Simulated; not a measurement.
# CdSe2F6, PBEsol: a self-consistent calculation at fixed positions

Program: an electronic-structure code (development build), plane waves with its own PAW datasets. The cell is a known structure type with other elements put in, at an estimated volume. It was generated, and needn't be a real material.

## Input

Lengths are in Å, energies in eV and positions fractional. Keys for the starting density, mixing and convergence are left out.

```yaml
crystal:
  lattice:
    - [0.0, 3.936089, 3.936089]
    - [3.936089, 0.0, 3.936089]
    - [3.936089, 3.936089, 0.0]
  atoms:
    - { symbol: Cd, position: [0.0, 0.0, 0.0] }
    - { symbol: Se, position: [0.25, 0.25, 0.25] }
    - { symbol: Se, position: [0.75, 0.75, 0.75] }
    - { symbol: F, position: [0.7905, 0.2095, 0.2095] }
    - { symbol: F, position: [0.2095, 0.7905, 0.2095] }
    - { symbol: F, position: [0.2095, 0.7905, 0.7905] }
    - { symbol: F, position: [0.7905, 0.2095, 0.7905] }
    - { symbol: F, position: [0.2095, 0.2095, 0.7905] }
    - { symbol: F, position: [0.7905, 0.7905, 0.2095] }
kpoints:
  mp_grid: { grid: [4, 4, 4], shift: [0.0, 0.0, 0.0] }
magnetization:
  spin_polarized: false
scf:
  occupations: { method: fermi_dirac, width: 0.1124 }
  lower_state_search: "off"
hamiltonian:
  pseudopotentials: { kind: paw }
  xc: pbesol
basis:
  ecutwfc: 420
```

## Result

- Free energy: -23808.8081 eV per cell, -2645.4231 eV per atom (its zero depends on the PAW datasets)
- Energy extrapolated to zero smearing: -23808.5337 eV per cell
- Valence electrons: 94
- k-points at the start of the run: 8
- Spin: not polarised

Electrons near each atom are the smooth valence density's integral over a sphere (radii in Å: Cd 1.40, Se 1.40, F 0.96). The spheres may overlap, only waves up to 11 Å⁻¹ are summed, and the values aren't ionic charges.

| Atom | Electrons |
|---|---|
| Cd 1 | 24.73 |
| Se 2 | 14.41 |
| Se 3 | 14.41 |
| F 4 | 6.89 |
| F 5 | 6.89 |
| F 6 | 6.89 |
| F 7 | 6.89 |
| F 8 | 6.89 |
| F 9 | 6.89 |

Long-wave Fourier components of the smooth valence density, as its integral over the cell times exp(-iG·r), in electrons:

| h k l | d, Å | Re | Im |
|---|---|---|---|
| 0 1 0 | 4.545 | 25.6 | 0.00 |
| 1 0 0 | 4.545 | 25.6 | 0.00 |
| 1 1 1 | 4.545 | 25.6 | 0.00 |
| 0 0 1 | 4.545 | 25.6 | 0.00 |
| 1 1 0 | 3.936 | 4.04 | 0.00 |
| 0 1 1 | 3.936 | 4.04 | 0.00 |
| 1 0 1 | 3.936 | 4.04 | 0.00 |
| 1 -1 0 | 2.783 | 25.2 | 0.00 |
| 0 1 -1 | 2.783 | 25.2 | 0.00 |
| 1 0 -1 | 2.783 | 25.2 | 0.00 |
| 1 2 1 | 2.783 | 25.2 | 0.00 |
| 2 1 1 | 2.783 | 25.2 | 0.00 |
| 1 1 2 | 2.783 | 25.2 | 0.00 |
| 1 2 0 | 2.374 | 9.22 | 0.00 |

This state isn't known to be the ground state.
